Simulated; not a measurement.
# Zr4O4S4Se, PBE: a self-consistent calculation at fixed positions

Program: an electronic-structure code (development build), plane waves with its own PAW datasets. The cell is a crystal's, with a point defect. It was generated, and needn't be a real material.

## Input

Lengths are in Å, energies in eV and positions fractional. Keys for the starting density, mixing and convergence are left out.

```yaml
crystal:
  lattice:
    - [5.969325, -0.000296, -0.00237]
    - [-0.000296, 5.97358, 0.0004]
    - [-0.00237, 0.0004, 5.986265]
  atoms:
    - { symbol: Zr, position: [0.306165, 0.303563, 0.307758] }
    - { symbol: Zr, position: [0.196049, 0.694215, 0.809461] }
    - { symbol: Zr, position: [0.808016, 0.198418, 0.689634] }
    - { symbol: Zr, position: [0.699494, 0.80587, 0.198259] }
    - { symbol: O, position: [0.93076, 0.925892, 0.933699] }
    - { symbol: O, position: [0.567061, 0.066708, 0.426297] }
    - { symbol: O, position: [0.433278, 0.569009, 0.073359] }
    - { symbol: O, position: [0.068226, 0.424125, 0.574814] }
    - { symbol: S, position: [0.57335, 0.57254, 0.568156] }
    - { symbol: S, position: [0.926922, 0.432146, 0.07395] }
    - { symbol: S, position: [0.075001, 0.927738, 0.426873] }
    - { symbol: S, position: [0.428927, 0.065324, 0.925214] }
    - { symbol: Se, position: [0.914143, 0.157275, 0.291501] }
kpoints:
  mp_grid: { grid: [3, 3, 3], shift: [0.5, 0.5, 0.5] }
magnetization:
  spin_polarized: false
scf:
  occupations: { method: fermi_dirac }
  lower_state_search: "off"
hamiltonian:
  pseudopotentials: { kind: paw }
  xc: pbe
basis:
  ecutwfc: 420
```

## Result

- Free energy: -28092.5902 eV per cell, -2160.9685 eV per atom (its zero depends on the PAW datasets)
- Energy extrapolated to zero smearing: -28092.5877 eV per cell
- Valence electrons: 112
- k-points at the start of the run: 14
- Spin: not polarised

Electrons near each atom are the smooth valence density's integral over a sphere (radii in Å: Zr 1.40, O 0.95, S 1.32, Se 1.40). The spheres may overlap, only waves up to 11 Å⁻¹ are summed, and the values aren't ionic charges.

| Atom | Electrons |
|---|---|
| Zr 1 | 10.02 |
| Zr 2 | 9.80 |
| Zr 3 | 10.00 |
| Zr 4 | 10.01 |
| O 5 | 5.64 |
| O 6 | 5.68 |
| O 7 | 5.62 |
| O 8 | 5.66 |
| S 9 | 5.38 |
| S 10 | 5.68 |
| S 11 | 6.05 |
| S 12 | 5.36 |
| Se 13 | 16.47 |

Long-wave Fourier components of the smooth valence density, as its integral over the cell times exp(-iG·r), in electrons:

| h k l | d, Å | Re | Im |
|---|---|---|---|
| 0 0 1 | 5.986 | -4.03 | -14.3 |
| 0 1 0 | 5.974 | 7.81 | -11.7 |
| 1 0 0 | 5.969 | 12.3 | 7.44 |
| 0 1 1 | 4.229 | -12.0 | 8.26 |
| 1 0 -1 | 4.229 | -9.39 | -3.31 |
| 0 1 -1 | 4.228 | 8.23 | 22.7 |
| 1 0 1 | 4.225 | 4.12 | -0.73 |
| 1 -1 0 | 4.223 | 0.72 | 24.4 |
| 1 1 0 | 4.222 | 11.2 | 5.57 |
| 1 -1 -1 | 3.452 | -7.71 | 17.1 |
| 1 1 -1 | 3.451 | 5.44 | -7.14 |
| 1 1 1 | 3.450 | -3.09 | 11.3 |
| 1 -1 1 | 3.450 | 14.6 | -24.0 |
| 0 0 2 | 2.993 | -9.19 | 5.59 |

This state isn't known to be the ground state.
